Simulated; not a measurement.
# Al2Ga6, a composed functional: a self-consistent calculation at fixed positions

Program: an electronic-structure code (development build), plane waves with its own PAW datasets. The cell is a known structure type with other elements put in, then strained and with its atoms displaced. It was generated, and needn't be a real material.

## Input

Lengths are in Å, energies in eV and positions fractional. Keys for the starting density, mixing and convergence are left out.

```yaml
crystal:
  lattice:
    - [5.2711, 0.020081, -0.04051]
    - [-2.618159, 4.654305, 0.039413]
    - [-2.665672, 1.564356, 4.802695]
  atoms:
    - { symbol: Al, position: [0.994475, 0.001603, 0.994881] }
    - { symbol: Al, position: [0.495206, 0.496393, 0.499975] }
    - { symbol: Ga, position: [0.869227, 0.751262, 0.749045] }
    - { symbol: Ga, position: [0.248865, 0.382568, 0.748367] }
    - { symbol: Ga, position: [0.626011, 0.121269, 0.747483] }
    - { symbol: Ga, position: [0.124759, 0.249388, 0.254374] }
    - { symbol: Ga, position: [0.740747, 0.617495, 0.251137] }
    - { symbol: Ga, position: [0.388528, 0.885182, 0.244705] }
kpoints:
  mp_grid: { grid: [4, 4, 4], shift: [0.5, 0.0, 0.0] }
magnetization:
  spin_polarized: false
scf:
  occupations: { method: fermi_dirac, width: 0.025 }
  lower_state_search: "off"
hamiltonian:
  pseudopotentials: { kind: paw }
  xc: { exchange: rpw86, correlation: lyp }
basis:
  ecutwfc: 420
```

## Result

- Free energy: -23961.5242 eV per cell, -2995.1905 eV per atom (its zero depends on the PAW datasets)
- Energy extrapolated to zero smearing: -23961.5210 eV per cell
- Valence electrons: 84
- k-points at the start of the run: 32
- Spin: not polarised

Electrons near each atom are the smooth valence density's integral over a sphere (radii in Å: Al 1.40, Ga 1.40). The spheres may overlap, only waves up to 11 Å⁻¹ are summed, and the values aren't ionic charges.

| Atom | Electrons |
|---|---|
| Al 1 | 4.35 |
| Al 2 | 4.48 |
| Ga 3 | 12.53 |
| Ga 4 | 12.53 |
| Ga 5 | 12.61 |
| Ga 6 | 12.51 |
| Ga 7 | 12.54 |
| Ga 8 | 12.53 |

Long-wave Fourier components of the smooth valence density, as its integral over the cell times exp(-iG·r), in electrons:

| h k l | d, Å | Re | Im |
|---|---|---|---|
| 0 0 1 | 4.776 | -0.37 | 0.06 |
| 0 1 0 | 4.424 | 0.06 | -0.37 |
| 1 -1 -1 | 4.379 | 0.21 | 0.02 |
| 1 0 0 | 4.371 | -1.39 | 0.99 |
| 0 1 1 | 3.924 | 10.1 | 0.41 |
| 1 0 -1 | 3.889 | 10.4 | -1.13 |
| 1 -1 0 | 3.825 | 11.0 | 1.36 |
| 1 -1 -2 | 2.844 | -6.14 | -2.22 |
| 0 1 -1 | 2.829 | -4.90 | 0.68 |
| 1 0 1 | 2.814 | -6.40 | 0.81 |
| 1 1 0 | 2.687 | -24.0 | -0.44 |
| 1 -2 -1 | 2.669 | -24.0 | -0.10 |
| 2 -1 -1 | 2.635 | -22.3 | 0.38 |
| 0 1 2 | 2.450 | 0.50 | -0.30 |

This state isn't known to be the ground state.
